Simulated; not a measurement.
# Cu4FeGe2Se7, PBEsol: a self-consistent calculation at fixed positions

Program: an electronic-structure code (development build), plane waves with its own PAW datasets. The cell is a known structure type with other elements put in, then strained and with its atoms displaced. It was generated, and needn't be a real material.

## Input

Lengths are in Å, energies in eV and positions fractional. Keys for the starting density, mixing and convergence are left out.

```yaml
crystal:
  lattice:
    - [-0.108184, 5.56009, -0.003122]
    - [6.212678, -2.898551, 0.012405]
    - [1.302668, -0.020556, -8.494439]
  atoms:
    - { symbol: Cu, position: [0.809822, 0.277392, 0.07243] }
    - { symbol: Cu, position: [0.551462, 0.691628, 0.938924] }
    - { symbol: Cu, position: [0.429983, 0.446532, 0.341881] }
    - { symbol: Cu, position: [0.012149, 0.593881, 0.642571] }
    - { symbol: Fe, position: [0.699839, 0.017737, 0.490589] }
    - { symbol: Ge, position: [0.15366, 0.848885, 0.217918] }
    - { symbol: Ge, position: [0.333307, 0.164205, 0.780752] }
    - { symbol: Se, position: [0.99958, 0.025612, 0.003349] }
    - { symbol: Se, position: [0.530456, 0.134457, 0.271153] }
    - { symbol: Se, position: [0.379339, 0.86865, 0.707011] }
    - { symbol: Se, position: [0.213655, 0.557638, 0.147486] }
    - { symbol: Se, position: [0.682341, 0.429533, 0.876042] }
    - { symbol: Se, position: [0.824062, 0.730125, 0.409595] }
    - { symbol: Se, position: [0.122054, 0.278476, 0.592321] }
kpoints:
  mp_grid: { grid: [4, 3, 2], shift: [0.0, 0.5, 0.0] }
magnetization:
  spin_polarized: false
scf:
  occupations: { method: fermi_dirac, width: 0.0482 }
  lower_state_search: "off"
hamiltonian:
  pseudopotentials: { kind: paw }
  xc: pbesol
basis:
  ecutwfc: 420
```

## Result

- Free energy: -77280.1030 eV per cell, -5520.0074 eV per atom (its zero depends on the PAW datasets)
- Energy extrapolated to zero smearing: -77280.0507 eV per cell
- Valence electrons: 232
- k-points at the start of the run: 14
- Spin: not polarised

Electrons near each atom are the smooth valence density's integral over a sphere (radii in Å: Cu 1.40, Fe 1.40, Ge 1.40, Se 1.40). The spheres may overlap, only waves up to 11 Å⁻¹ are summed, and the values aren't ionic charges.

| Atom | Electrons |
|---|---|
| Cu 1 | 19.14 |
| Cu 2 | 18.50 |
| Cu 3 | 18.61 |
| Cu 4 | 18.61 |
| Fe 5 | 15.60 |
| Ge 6 | 13.35 |
| Ge 7 | 13.35 |
| Se 8 | 15.09 |
| Se 9 | 15.45 |
| Se 10 | 15.24 |
| Se 11 | 15.23 |
| Se 12 | 15.41 |
| Se 13 | 15.19 |
| Se 14 | 15.17 |

Long-wave Fourier components of the smooth valence density, as its integral over the cell times exp(-iG·r), in electrons:

| h k l | d, Å | Re | Im |
|---|---|---|---|
| 0 0 1 | 8.497 | 5.42 | -5.16 |
| 0 1 0 | 6.086 | -9.86 | -2.51 |
| 0 1 1 | 5.341 | -8.55 | -6.11 |
| 1 -1 0 | 5.130 | -7.68 | -2.52 |
| 1 0 0 | 4.983 | -8.11 | 1.09 |
| 0 1 -1 | 4.630 | -1.60 | -7.09 |
| 1 -1 -1 | 4.518 | -4.74 | 3.12 |
| 1 0 1 | 4.420 | 0.50 | 12.0 |
| 1 -1 1 | 4.276 | 2.84 | -3.28 |
| 0 0 2 | 4.248 | 0.68 | -4.58 |
| 1 0 -1 | 4.186 | -9.33 | 3.04 |
| 0 1 2 | 3.758 | -4.31 | -5.12 |
| 1 -1 -2 | 3.377 | 5.19 | -14.3 |
| 1 -2 0 | 3.338 | -7.51 | -3.43 |

This state isn't known to be the ground state.
